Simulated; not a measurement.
# Mg2F4, PBE: a self-consistent calculation at fixed positions

Program: an electronic-structure code (development build), plane waves with its own PAW datasets. The cell is strained, with displaced atoms. It was generated, and needn't be a real material.

## Input

Lengths are in Å, energies in eV and positions fractional. Keys for the starting density, mixing and convergence are left out.

```yaml
crystal:
  lattice:
    - [4.575295, 0.015135, 0.016789]
    - [0.015135, 4.588205, 0.006037]
    - [0.011079, 0.003984, 3.048019]
  atoms:
    - { symbol: Mg, position: [0.970151, 0.95431, 0.943357], spin: 0.1667 }
    - { symbol: Mg, position: [0.429701, 0.530559, 0.594343], spin: 0.1667 }
    - { symbol: F, position: [0.331639, 0.250397, 0.987433], spin: 0.1667 }
    - { symbol: F, position: [0.152077, 0.796252, 0.563567], spin: 0.1667 }
    - { symbol: F, position: [0.649633, 0.662572, 0.036049], spin: 0.1667 }
    - { symbol: F, position: [0.803303, 0.223553, 0.492747], spin: 0.1667 }
kpoints:
  mp_grid: { grid: [4, 4, 6], shift: [0.5, 0.0, 0.5] }
magnetization:
  spin_polarized: true
scf:
  occupations: { method: fermi_dirac, width: 0.0389 }
hamiltonian:
  pseudopotentials: { kind: paw }
  xc: pbe
basis:
  ecutwfc: 420
total_charge: -1.0
```

## Result

- Free energy: -7077.5900 eV per cell, -1179.5983 eV per atom (its zero depends on the PAW datasets)
- Energy extrapolated to zero smearing: -7077.5866 eV per cell
- Valence electrons: 49
- k-points at the start of the run: 48
- Spin: collinear, with every site's spin moment under 0.01 μB

Electrons near each atom are the smooth valence density's integral over a sphere (radii in Å: Mg 1.40, F 0.96). The spheres may overlap, only waves up to 11 Å⁻¹ are summed, and the values aren't ionic charges.

| Atom | Electrons |
|---|---|
| Mg 1 | 10.90 |
| Mg 2 | 10.87 |
| F 3 | 6.82 |
| F 4 | 6.95 |
| F 5 | 6.85 |
| F 6 | 6.78 |

Long-wave Fourier components of the smooth valence density, as its integral over the cell times exp(-iG·r), in electrons:

| h k l | d, Å | Re | Im |
|---|---|---|---|
| 0 1 0 | 4.588 | -0.67 | 2.74 |
| 1 0 0 | 4.575 | -0.45 | -1.58 |
| 1 1 0 | 3.250 | 17.4 | 3.58 |
| 1 -1 0 | 3.229 | 15.2 | -0.44 |
| 0 0 1 | 3.048 | 1.09 | 7.61 |
| 1 0 1 | 2.545 | 5.59 | 2.54 |
| 0 1 1 | 2.542 | 4.44 | 0.09 |
| 0 1 -1 | 2.536 | 8.62 | 0.70 |
| 1 0 -1 | 2.528 | -2.80 | 1.65 |
| 0 2 0 | 2.294 | -3.82 | -1.99 |
| 2 0 0 | 2.288 | 0.91 | 5.18 |
| 1 1 1 | 2.231 | -17.3 | 5.78 |
| 1 -1 1 | 2.220 | 16.2 | -0.97 |
| 1 1 -1 | 2.216 | -10.1 | -7.82 |

This state isn't known to be the ground state.
